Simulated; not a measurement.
# Cu2Pt2, PBE: a self-consistent calculation at fixed positions

Program: an electronic-structure code (development build), plane waves with its own PAW datasets. The cell matches entry 5910049 of the Crystallography Open Database, at 1.027 times its volume per atom.

## Input

Lengths are in Å, energies in eV and positions fractional. Keys for the starting density, mixing and convergence are left out.

```yaml
crystal:
  lattice:
    - [3.76753646, 3.80320956, 0.0]
    - [3.83922566, -3.80320956, 0.0]
    - [-0.0358446, -0.03618761, 3.80303805]
  atoms:
    - { symbol: Cu, position: [0.0, 0.0, 0.0] }
    - { symbol: Cu, position: [0.5, 0.5, 0.0] }
    - { symbol: Pt, position: [0.0, 0.5, 0.5] }
    - { symbol: Pt, position: [0.5, 0.0, 0.5] }
kpoints:
  mp_grid: { grid: [4, 4, 5], shift: [0.5, 0.5, 0.0] }
magnetization:
  spin_polarized: false
scf:
  occupations: { method: fermi_dirac }
hamiltonian:
  pseudopotentials: { kind: paw }
  xc: pbe
basis:
  ecutwfc: 420
```

## Result

- Free energy: -38289.3690 eV per cell, -9572.3422 eV per atom (its zero depends on the PAW datasets)
- Energy extrapolated to zero smearing: -38289.2617 eV per cell
- Valence electrons: 74
- k-points at the start of the run: 20
- Spin: not polarised

Electrons near each atom are the smooth valence density's integral over a sphere (radii in Å: Cu 1.40, Pt 1.40). The spheres may overlap, only waves up to 11 Å⁻¹ are summed, and the values aren't ionic charges.

| Atom | Electrons |
|---|---|
| Cu 1 | 17.80 |
| Cu 2 | 17.80 |
| Pt 3 | 16.45 |
| Pt 4 | 16.45 |

Long-wave Fourier components of the smooth valence density, as its integral over the cell times exp(-iG·r), in electrons:

| h k l | d, Å | Re | Im |
|---|---|---|---|
| 1 -1 0 | 3.803 | 5.75 | 0.00 |
| 1 1 0 | 3.803 | 5.75 | 0.00 |
| 0 0 1 | 3.803 | 5.76 | 0.00 |
| 1 -1 -1 | 2.702 | 47.1 | 0.00 |
| 1 1 -1 | 2.702 | 47.1 | 0.00 |
| 0 2 0 | 2.702 | 47.1 | 0.00 |
| 2 0 0 | 2.676 | 46.8 | 0.00 |
| 1 1 1 | 2.676 | 46.7 | 0.00 |
| 1 -1 1 | 2.676 | 46.7 | 0.00 |
| 2 0 -1 | 2.203 | 9.52 | 0.00 |
| 0 2 1 | 2.203 | 9.52 | 0.00 |
| 0 2 -1 | 2.203 | 9.52 | 0.00 |
| 2 0 1 | 2.175 | 9.60 | 0.00 |
| 2 -2 0 | 1.901 | 33.8 | 0.00 |

This state isn't known to be the ground state.
